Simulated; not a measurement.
# As2Ge2Nb2, ωPBEh: a self-consistent calculation at fixed positions

Program: an electronic-structure code (development build), plane waves with its own PAW datasets. The cell is a known structure type with other elements put in, then strained and with its atoms displaced. It was generated, and needn't be a real material.

## Input

Lengths are in Å, energies in eV and positions fractional. Keys for the starting density, mixing and convergence are left out.

```yaml
crystal:
  lattice:
    - [3.584189, -0.039893, 0.008769]
    - [-0.039893, 3.588208, -8.0e-06]
    - [0.019844, -1.8e-05, 8.067326]
  atoms:
    - { symbol: As, position: [0.294714, 0.267404, 0.617526] }
    - { symbol: As, position: [0.76431, 0.733943, 0.413685] }
    - { symbol: Ge, position: [0.756232, 0.207034, 0.022115] }
    - { symbol: Ge, position: [0.25698, 0.784654, 0.032239] }
    - { symbol: Nb, position: [0.329435, 0.263127, 0.271858] }
    - { symbol: Nb, position: [0.749725, 0.716979, 0.753697] }
kpoints:
  mp_grid: { grid: [3, 3, 1], shift: [0, 0, 0] }
magnetization:
  spin_polarized: false
scf:
  occupations: { method: fermi_dirac, width: 0.0481 }
hamiltonian:
  pseudopotentials: { kind: paw }
  xc: wpbeh
basis:
  ecutwfc: 420
```

## Result

The hybrid ran on the mesh above. Its free energy and density were then corrected to a 5×5×3 mesh, by adding the change that a PBE run showed between the two meshes.

- Free energy: -27413.4362 eV per cell, -4568.9060 eV per atom (its zero depends on the PAW datasets)
- Valence electrons: 84
- k-points at the start of the run: 5
- Spin: not polarised

Electrons near each atom are the smooth valence density's integral over a sphere (radii in Å: As 1.40, Ge 1.40, Nb 1.40). The spheres may overlap, only waves up to 11 Å⁻¹ are summed, and the values aren't ionic charges.

| Atom | Electrons |
|---|---|
| As 1 | 14.21 |
| As 2 | 14.20 |
| Ge 3 | 13.41 |
| Ge 4 | 13.40 |
| Nb 5 | 11.43 |
| Nb 6 | 11.23 |

Long-wave Fourier components of the smooth valence density, as its integral over the cell times exp(-iG·r), in electrons:

| h k l | d, Å | Re | Im |
|---|---|---|---|
| 0 0 1 | 8.067 | 2.12 | -2.15 |
| 0 0 2 | 4.034 | 10.3 | -5.97 |
| 0 1 0 | 3.587 | 0.43 | -0.04 |
| 1 0 0 | 3.583 | -6.07 | 1.36 |
| 1 0 1 | 3.281 | -0.36 | 0.72 |
| 0 1 1 | 3.278 | 5.31 | -2.03 |
| 0 1 -1 | 3.278 | 8.00 | 1.92 |
| 1 0 -1 | 3.269 | 3.90 | -1.43 |
| 0 0 3 | 2.689 | 23.6 | -11.1 |
| 1 0 2 | 2.686 | -14.2 | 5.61 |
| 0 1 2 | 2.681 | -9.65 | 1.67 |
| 0 1 -2 | 2.681 | 20.3 | 4.54 |
| 1 0 -2 | 2.672 | 19.9 | 0.36 |
| 1 -1 0 | 2.564 | 11.1 | -5.49 |

This state isn't known to be the ground state.
